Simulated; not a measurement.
# Li3Au, a composed functional: a self-consistent calculation at fixed positions

Program: an electronic-structure code (development build), plane waves with its own PAW datasets. The cell is disordered. It was generated, and needn't be a real material.

## Input

Lengths are in Å, energies in eV and positions fractional. Keys for the starting density, mixing and convergence are left out.

```yaml
crystal:
  lattice:
    - [4.107405, 0.416759, 0.20078]
    - [0.182136, 4.028617, 0.366712]
    - [-0.348722, -0.383584, 4.24923]
  atoms:
    - { symbol: Li, position: [0.988591, 0.402591, 0.319429] }
    - { symbol: Li, position: [0.433743, 0.873811, 0.45485] }
    - { symbol: Li, position: [0.064819, 0.889795, 0.939999] }
    - { symbol: Au, position: [0.507189, 0.33122, 0.895202] }
kpoints:
  mp_grid: { grid: [5, 5, 4], shift: [0.5, 0.5, 0.5] }
magnetization:
  spin_polarized: false
scf:
  occupations: { method: fermi_dirac }
  lower_state_search: "off"
hamiltonian:
  pseudopotentials: { kind: paw }
  xc:
    exchange: { pbe: { weight: 1.0, kappa: 1.204, mu: 0.1362 } }
    correlation: lyp
basis:
  ecutwfc: 420
```

## Result

- Free energy: -13612.9321 eV per cell, -3403.2330 eV per atom (its zero depends on the PAW datasets)
- Energy extrapolated to zero smearing: -13612.9103 eV per cell
- Valence electrons: 28
- k-points at the start of the run: 50
- Spin: not polarised

Electrons near each atom are the smooth valence density's integral over a sphere (radii in Å: Li 1.40, Au 1.40). The spheres may overlap, only waves up to 11 Å⁻¹ are summed, and the values aren't ionic charges.

| Atom | Electrons |
|---|---|
| Li 1 | 2.63 |
| Li 2 | 2.64 |
| Li 3 | 2.72 |
| Au 4 | 17.78 |

Long-wave Fourier components of the smooth valence density, as its integral over the cell times exp(-iG·r), in electrons:

| h k l | d, Å | Re | Im |
|---|---|---|---|
| 0 0 1 | 4.277 | 10.8 | 7.30 |
| 1 0 0 | 4.083 | -12.4 | -0.93 |
| 0 1 0 | 4.004 | -5.61 | -10.9 |
| 1 1 0 | 3.100 | 6.03 | 7.87 |
| 1 0 -1 | 3.017 | -6.75 | 8.12 |
| 0 1 1 | 2.928 | 1.37 | -9.53 |
| 0 1 -1 | 2.918 | -8.76 | -5.67 |
| 1 0 1 | 2.894 | -6.70 | -7.07 |
| 1 -1 0 | 2.667 | 2.36 | -9.24 |
| 1 1 -1 | 2.545 | 13.4 | 3.89 |
| 1 1 1 | 2.476 | 0.05 | 13.7 |
| 1 -1 -1 | 2.293 | -0.42 | -12.6 |
| 1 -1 1 | 2.233 | 11.6 | -3.90 |
| 0 0 2 | 2.139 | 3.41 | 10.6 |

This state isn't known to be the ground state.
